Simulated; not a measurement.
# H4S4Li4, a composed functional: a self-consistent calculation at fixed positions

Program: an electronic-structure code (development build), plane waves with its own PAW datasets. The cell is strained, with displaced atoms. It was generated, and needn't be a real material.

## Input

Lengths are in Å, energies in eV and positions fractional. Keys for the starting density, mixing and convergence are left out.

```yaml
crystal:
  lattice:
    - [6.038292, -0.008627, -0.010447]
    - [-0.005525, 3.879964, -0.003425]
    - [-0.013309, -0.006813, 7.760817]
  atoms:
    - { symbol: H, position: [0.99828, 0.967447, 0.442719] }
    - { symbol: H, position: [0.003506, 0.017489, 0.937454] }
    - { symbol: H, position: [0.498968, 0.147579, 0.998454] }
    - { symbol: H, position: [0.499883, 0.881469, 0.501952] }
    - { symbol: S, position: [0.500649, 0.447767, 0.999202] }
    - { symbol: S, position: [0.481583, 0.515123, 0.496122] }
    - { symbol: S, position: [0.999071, 0.002265, 0.246247] }
    - { symbol: S, position: [0.984355, 0.014172, 0.754512] }
    - { symbol: Li, position: [0.246901, 0.493504, 0.75906] }
    - { symbol: Li, position: [0.749665, 0.514321, 0.251754] }
    - { symbol: Li, position: [0.746786, 0.526956, 0.737236] }
    - { symbol: Li, position: [0.252245, 0.508993, 0.240788] }
kpoints:
  mp_grid: { grid: [3, 5, 3], shift: [0.0, 0.5, 0.5] }
magnetization:
  spin_polarized: false
scf:
  occupations: { method: gaussian, width: 0.2602 }
  lower_state_search: "off"
hamiltonian:
  pseudopotentials: { kind: paw }
  xc: { exchange: slater, correlation: pbe }
basis:
  ecutwfc: 420
```

## Result

- Free energy: -4274.8676 eV per cell, -356.2390 eV per atom (its zero depends on the PAW datasets)
- Energy extrapolated to zero smearing: -4274.8676 eV per cell
- Valence electrons: 40
- k-points at the start of the run: 23
- Spin: not polarised

Electrons near each atom are the smooth valence density's integral over a sphere (radii in Å: H 0.66, S 1.32, Li 1.40). The spheres may overlap, only waves up to 11 Å⁻¹ are summed, and the values aren't ionic charges.

| Atom | Electrons |
|---|---|
| H 1 | 0.56 |
| H 2 | 0.64 |
| H 3 | 0.93 |
| H 4 | 0.64 |
| S 5 | 5.66 |
| S 6 | 5.39 |
| S 7 | 5.31 |
| S 8 | 5.40 |
| Li 9 | 2.83 |
| Li 10 | 2.84 |
| Li 11 | 2.88 |
| Li 12 | 2.90 |

Long-wave Fourier components of the smooth valence density, as its integral over the cell times exp(-iG·r), in electrons:

| h k l | d, Å | Re | Im |
|---|---|---|---|
| 0 0 1 | 7.761 | 0.35 | -0.07 |
| 1 0 0 | 6.038 | -0.06 | -0.05 |
| 1 0 -1 | 4.774 | 0.57 | -0.05 |
| 1 0 1 | 4.758 | -0.25 | 0.17 |
| 0 0 2 | 3.880 | -6.17 | 0.96 |
| 0 1 0 | 3.880 | -6.16 | -0.72 |
| 0 1 -1 | 3.473 | -0.19 | -2.77 |
| 0 1 1 | 3.468 | 0.58 | -2.52 |
| 1 0 -2 | 3.270 | -12.6 | -1.45 |
| 1 -1 0 | 3.268 | 12.6 | 0.12 |
| 1 1 0 | 3.260 | 11.8 | 1.22 |
| 1 0 2 | 3.259 | -12.1 | 0.13 |
| 2 0 0 | 3.019 | 5.00 | 0.99 |
| 1 -1 -1 | 3.013 | 0.62 | -2.10 |

This state isn't known to be the ground state.
